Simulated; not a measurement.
# Li4Tm2, PBE: a self-consistent calculation at fixed positions

Program: an electronic-structure code (development build), plane waves with its own PAW datasets. The cell is a known structure type with other elements put in, at an estimated volume. It was generated, and needn't be a real material.

## Input

Lengths are in Å, energies in eV and positions fractional. Keys for the starting density, mixing and convergence are left out.

```yaml
crystal:
  lattice:
    - [0.0, 4.369905, 4.369905]
    - [4.369905, 0.0, 4.369905]
    - [4.369905, 4.369905, 0.0]
  atoms:
    - { symbol: Li, position: [0.625, 0.625, 0.625] }
    - { symbol: Li, position: [0.125, 0.625, 0.625] }
    - { symbol: Li, position: [0.625, 0.625, 0.125] }
    - { symbol: Li, position: [0.625, 0.125, 0.625] }
    - { symbol: Tm, position: [0.0, 0.0, 0.0] }
    - { symbol: Tm, position: [0.25, 0.25, 0.25] }
kpoints:
  mp_grid: { grid: [4, 4, 4], shift: [0.0, 0.0, 0.0] }
magnetization:
  spin_polarized: false
scf:
  occupations: { method: cold, width: 0.2366 }
  lower_state_search: "off"
hamiltonian:
  pseudopotentials: { kind: paw }
  xc: pbe
basis:
  ecutwfc: 420
```

## Result

- Free energy: -26640.5882 eV per cell, -4440.0980 eV per atom (its zero depends on the PAW datasets)
- Energy extrapolated to zero smearing: -26640.6374 eV per cell
- Valence electrons: 58
- k-points at the start of the run: 8
- Spin: not polarised

Electrons near each atom are the smooth valence density's integral over a sphere (radii in Å: Li 1.40, Tm 1.40). The spheres may overlap, only waves up to 11 Å⁻¹ are summed, and the values aren't ionic charges.

| Atom | Electrons |
|---|---|
| Li 1 | 2.49 |
| Li 2 | 2.49 |
| Li 3 | 2.49 |
| Li 4 | 2.49 |
| Tm 5 | 20.78 |
| Tm 6 | 20.78 |

Long-wave Fourier components of the smooth valence density, as its integral over the cell times exp(-iG·r), in electrons:

| h k l | d, Å | Re | Im |
|---|---|---|---|
| 0 0 1 | 5.046 | 16.1 | -16.1 |
| 0 1 0 | 5.046 | 16.1 | -16.1 |
| 1 0 0 | 5.046 | 16.1 | -16.1 |
| 1 1 1 | 5.046 | 16.1 | 16.1 |
| 0 1 -1 | 3.090 | 32.1 | 0.00 |
| 1 0 -1 | 3.090 | 32.1 | 0.00 |
| 1 1 2 | 3.090 | 32.1 | 0.00 |
| 1 2 1 | 3.090 | 32.1 | 0.00 |
| 1 -1 0 | 3.090 | 32.1 | 0.00 |
| 2 1 1 | 3.090 | 32.1 | 0.00 |
| 0 1 2 | 2.635 | 17.0 | 17.0 |
| 0 2 1 | 2.635 | 17.0 | 17.0 |
| 1 0 2 | 2.635 | 17.0 | 17.0 |
| 1 1 -1 | 2.635 | 17.0 | -17.0 |

This state isn't known to be the ground state.
